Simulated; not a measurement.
# Cu2Si2O6, a composed functional: a self-consistent calculation at fixed positions

Program: an electronic-structure code (development build), plane waves with its own PAW datasets. The cell is a known structure type with other elements put in, at an estimated volume. It was generated, and needn't be a real material.

## Input

Lengths are in Å, energies in eV and positions fractional. Keys for the starting density, mixing and convergence are left out.

```yaml
crystal:
  lattice:
    - [5.080152, 0.0, 0.0]
    - [-2.540076, 4.399543, 0.0]
    - [0.0, -2.933025, 5.465718]
  atoms:
    - { symbol: Cu, position: [0.0, 0.0, 0.0] }
    - { symbol: Cu, position: [0.5, 0.0, 0.5] }
    - { symbol: Si, position: [0.25, 0.5, 0.75] }
    - { symbol: Si, position: [0.75, 0.5, 0.25] }
    - { symbol: O, position: [0.5181, 0.5, 0.75] }
    - { symbol: O, position: [0.25, 0.7681, 0.75] }
    - { symbol: O, position: [0.9819, 0.2319, 0.75] }
    - { symbol: O, position: [0.4819, 0.5, 0.25] }
    - { symbol: O, position: [0.75, 0.2319, 0.25] }
    - { symbol: O, position: [0.0181, 0.7681, 0.25] }
kpoints:
  mp_grid: { grid: [3, 3, 2], shift: [0, 0, 0] }
magnetization:
  spin_polarized: false
scf:
  occupations: { method: fermi_dirac }
hamiltonian:
  pseudopotentials: { kind: paw }
  xc:
    exchange: pbe
    correlation: pbe
    exx: { coeff: 0.206, omega: 0.182 }
basis:
  ecutwfc: 420
```

## Result

The hybrid ran on the mesh above. Its free energy and density were then corrected to a 4×5×4 mesh, by adding the change that a PBE run showed between the two meshes.

- Free energy: -17912.3839 eV per cell, -1791.2384 eV per atom (its zero depends on the PAW datasets)
- Valence electrons: 82
- k-points at the start of the run: 8
- Spin: not polarised

Electrons near each atom are the smooth valence density's integral over a sphere (radii in Å: Cu 1.40, Si 1.40, O 0.95). The spheres may overlap, only waves up to 11 Å⁻¹ are summed, and the values aren't ionic charges.

| Atom | Electrons |
|---|---|
| Cu 1 | 17.86 |
| Cu 2 | 17.86 |
| Si 3 | 10.59 |
| Si 4 | 10.59 |
| O 5 | 5.99 |
| O 6 | 6.00 |
| O 7 | 6.00 |
| O 8 | 5.99 |
| O 9 | 6.00 |
| O 10 | 6.00 |

Long-wave Fourier components of the smooth valence density, as its integral over the cell times exp(-iG·r), in electrons:

| h k l | d, Å | Re | Im |
|---|---|---|---|
| 0 1 0 | 3.877 | 20.4 | 0.00 |
| 1 0 -1 | 3.877 | 20.4 | 0.00 |
| 1 -1 1 | 3.877 | 20.4 | 0.00 |
| 0 1 -2 | 2.999 | 38.1 | 0.00 |
| 1 0 1 | 2.999 | 38.1 | 0.00 |
| 1 -1 -1 | 2.999 | 38.1 | 0.00 |
| 0 0 2 | 2.733 | 0.21 | 0.00 |
| 1 1 -1 | 2.540 | 18.0 | 0.00 |
| 1 -2 1 | 2.540 | 18.0 | 0.00 |
| 2 -1 0 | 2.540 | 18.0 | 0.00 |
| 1 1 -2 | 2.304 | -16.2 | 0.00 |
| 1 -2 2 | 2.304 | 16.2 | 0.00 |
| 2 -1 1 | 2.304 | -16.2 | 0.00 |
| 2 -1 -1 | 2.304 | 16.2 | 0.00 |

This state isn't known to be the ground state.
